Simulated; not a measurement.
# Mo6PbSe8, PBE: a self-consistent calculation at fixed positions

Program: an electronic-structure code (development build), plane waves with its own PAW datasets. The cell is a known structure type with other elements put in, at an estimated volume. It was generated, and needn't be a real material.

## Input

Lengths are in Å, energies in eV and positions fractional. Keys for the starting density, mixing and convergence are left out.

```yaml
crystal:
  lattice:
    - [4.869634, 2.811486, 3.973574]
    - [-4.869634, 2.811486, 3.973574]
    - [0.0, -5.622972, 3.973574]
  atoms:
    - { symbol: Mo, position: [0.4154, 0.5592, 0.2329] }
    - { symbol: Mo, position: [0.2329, 0.4154, 0.5592] }
    - { symbol: Mo, position: [0.5592, 0.2329, 0.4154] }
    - { symbol: Mo, position: [0.5846, 0.4408, 0.7671] }
    - { symbol: Mo, position: [0.7671, 0.5846, 0.4408] }
    - { symbol: Mo, position: [0.4408, 0.7671, 0.5846] }
    - { symbol: Pb, position: [0.0, 0.0, 0.0] }
    - { symbol: Se, position: [0.7559, 0.3755, 0.1187] }
    - { symbol: Se, position: [0.1187, 0.7559, 0.3755] }
    - { symbol: Se, position: [0.3755, 0.1187, 0.7559] }
    - { symbol: Se, position: [0.2441, 0.6245, 0.8813] }
    - { symbol: Se, position: [0.8813, 0.2441, 0.6245] }
    - { symbol: Se, position: [0.6245, 0.8813, 0.2441] }
    - { symbol: Se, position: [0.2288, 0.2288, 0.2288] }
    - { symbol: Se, position: [0.7712, 0.7712, 0.7712] }
kpoints:
  mp_grid: { grid: [3, 3, 3], shift: [0.5, 0.5, 0.5] }
magnetization:
  spin_polarized: false
scf:
  occupations: { method: gaussian, width: 0.0502 }
  lower_state_search: "off"
hamiltonian:
  pseudopotentials: { kind: paw }
  xc: pbe
basis:
  ecutwfc: 420
```

## Result

- Free energy: -85401.8981 eV per cell, -5693.4599 eV per atom (its zero depends on the PAW datasets)
- Energy extrapolated to zero smearing: -85401.8913 eV per cell
- Valence electrons: 226
- k-points at the start of the run: 6
- Spin: not polarised

Electrons near each atom are the smooth valence density's integral over a sphere (radii in Å: Mo 1.40, Pb 1.40, Se 1.40). The spheres may overlap, only waves up to 11 Å⁻¹ are summed, and the values aren't ionic charges.

| Atom | Electrons |
|---|---|
| Mo 1 | 12.67 |
| Mo 2 | 12.67 |
| Mo 3 | 12.67 |
| Mo 4 | 12.67 |
| Mo 5 | 12.67 |
| Mo 6 | 12.67 |
| Pb 7 | 11.94 |
| Se 8 | 15.06 |
| Se 9 | 15.06 |
| Se 10 | 15.06 |
| Se 11 | 15.06 |
| Se 12 | 15.06 |
| Se 13 | 15.06 |
| Se 14 | 15.14 |
| Se 15 | 15.14 |

Long-wave Fourier components of the smooth valence density, as its integral over the cell times exp(-iG·r), in electrons:

| h k l | d, Å | Re | Im |
|---|---|---|---|
| 0 0 1 | 6.885 | -23.8 | 0.00 |
| 0 1 0 | 6.885 | -23.8 | 0.00 |
| 1 0 0 | 6.885 | -23.8 | 0.00 |
| 0 1 -1 | 4.870 | 11.7 | 0.00 |
| 1 0 -1 | 4.870 | 11.7 | 0.00 |
| 1 -1 0 | 4.870 | 11.7 | 0.00 |
| 0 1 1 | 4.868 | 9.09 | 0.00 |
| 1 0 1 | 4.868 | 9.09 | 0.00 |
| 1 1 0 | 4.868 | 9.09 | 0.00 |
| 1 1 -1 | 3.976 | 12.1 | 0.00 |
| 1 -1 1 | 3.976 | 12.1 | 0.00 |
| 1 -1 -1 | 3.976 | 12.1 | 0.00 |
| 1 1 1 | 3.974 | 14.5 | 0.00 |
| 0 0 2 | 3.443 | -31.5 | 0.00 |

This state isn't known to be the ground state.
